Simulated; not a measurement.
# Nd2Ag4In2, r2SCAN: a self-consistent calculation at fixed positions

Program: an electronic-structure code (development build), plane waves with its own PAW datasets. The cell matches entry 1509647 of the Crystallography Open Database, at 1.030 times its volume per atom.

## Input

Lengths are in Å, energies in eV and positions fractional. Keys for the starting density, mixing and convergence are left out.

```yaml
crystal:
  lattice:
    - [0.0, 7.11323396, 7.11323396]
    - [3.55661698, 0.0, 3.55661698]
    - [3.55661698, 3.55661698, 0.0]
  atoms:
    - { symbol: Nd, position: [0.25, 0.5, 0.5], spin: 3.0 }
    - { symbol: Nd, position: [0.75, 0.5, 0.5], spin: 3.0 }
    - { symbol: Ag, position: [0.125, 0.25, 0.25], spin: 0.0 }
    - { symbol: Ag, position: [0.625, 0.25, 0.25], spin: 0.0 }
    - { symbol: Ag, position: [0.375, 0.75, 0.75], spin: 0.0 }
    - { symbol: Ag, position: [0.875, 0.75, 0.75], spin: 0.0 }
    - { symbol: In, position: [0.0, 0.0, 0.0], spin: 0.0 }
    - { symbol: In, position: [0.5, 0.0, 0.0], spin: 0.0 }
kpoints:
  mp_grid: { grid: [3, 5, 5], shift: [0.5, 0.0, 0.0] }
magnetization:
  spin_polarized: true
scf:
  occupations: { method: cold, width: 0.0887 }
hamiltonian:
  pseudopotentials: { kind: paw }
  xc: r2scan
basis:
  ecutwfc: 500
```

## Result

- Free energy: -56332.9805 eV per cell, -7041.6226 eV per atom (its zero depends on the PAW datasets)
- Energy extrapolated to zero smearing: -56332.9788 eV per cell
- Valence electrons: 130
- k-points at the start of the run: 38 (the crystal's symmetry wasn't imposed)
- Spin: collinear
- Total spin moment of the cell: about 6.7 μB

Electrons near each atom are the smooth valence density's integral over a sphere (radii in Å: Nd 1.40, Ag 1.40, In 1.40). The spheres may overlap, only waves up to 11 Å⁻¹ are summed, and the values aren't ionic charges. The spin moments are the program's own, from other spheres that don't overlap.

| Atom | Electrons | Spin moment, μB |
|---|---|---|
| Nd 1 | 11.53 | 3.25 |
| Nd 2 | 11.53 | 3.25 |
| Ag 3 | 18.11 | 0.00 |
| Ag 4 | 18.11 | 0.00 |
| Ag 5 | 18.11 | 0.00 |
| Ag 6 | 18.11 | 0.00 |
| In 7 | 11.45 | -0.02 |
| In 8 | 11.45 | -0.02 |

Long-wave Fourier components of the smooth valence density, as its integral over the cell times exp(-iG·r), in electrons:

| h k l | d, Å | Re | Im |
|---|---|---|---|
| 2 1 1 | 4.107 | 1.11 | 0.00 |
| 0 0 1 | 4.107 | 1.11 | 0.00 |
| 0 1 0 | 4.107 | 1.12 | 0.00 |
| 2 0 0 | 4.107 | 1.12 | 0.00 |
| 0 1 1 | 3.557 | -23.3 | 0.00 |
| 2 0 1 | 3.557 | -23.3 | 0.00 |
| 2 1 0 | 3.557 | -23.3 | 0.00 |
| 0 1 -1 | 2.515 | 66.3 | 0.00 |
| 2 0 -1 | 2.515 | 66.3 | 0.00 |
| 2 1 2 | 2.515 | 66.3 | 0.00 |
| 2 2 1 | 2.515 | 66.3 | 0.00 |
| 2 -1 0 | 2.515 | 66.3 | 0.00 |
| 4 1 1 | 2.515 | 66.3 | 0.00 |
| 0 1 2 | 2.145 | 2.81 | 0.00 |

A later search on this cell and these settings reached a state 2.3 meV per atom lower, so the state above isn't the ground state. An open f shell has many self-consistent states, and a run often ends in a higher one.
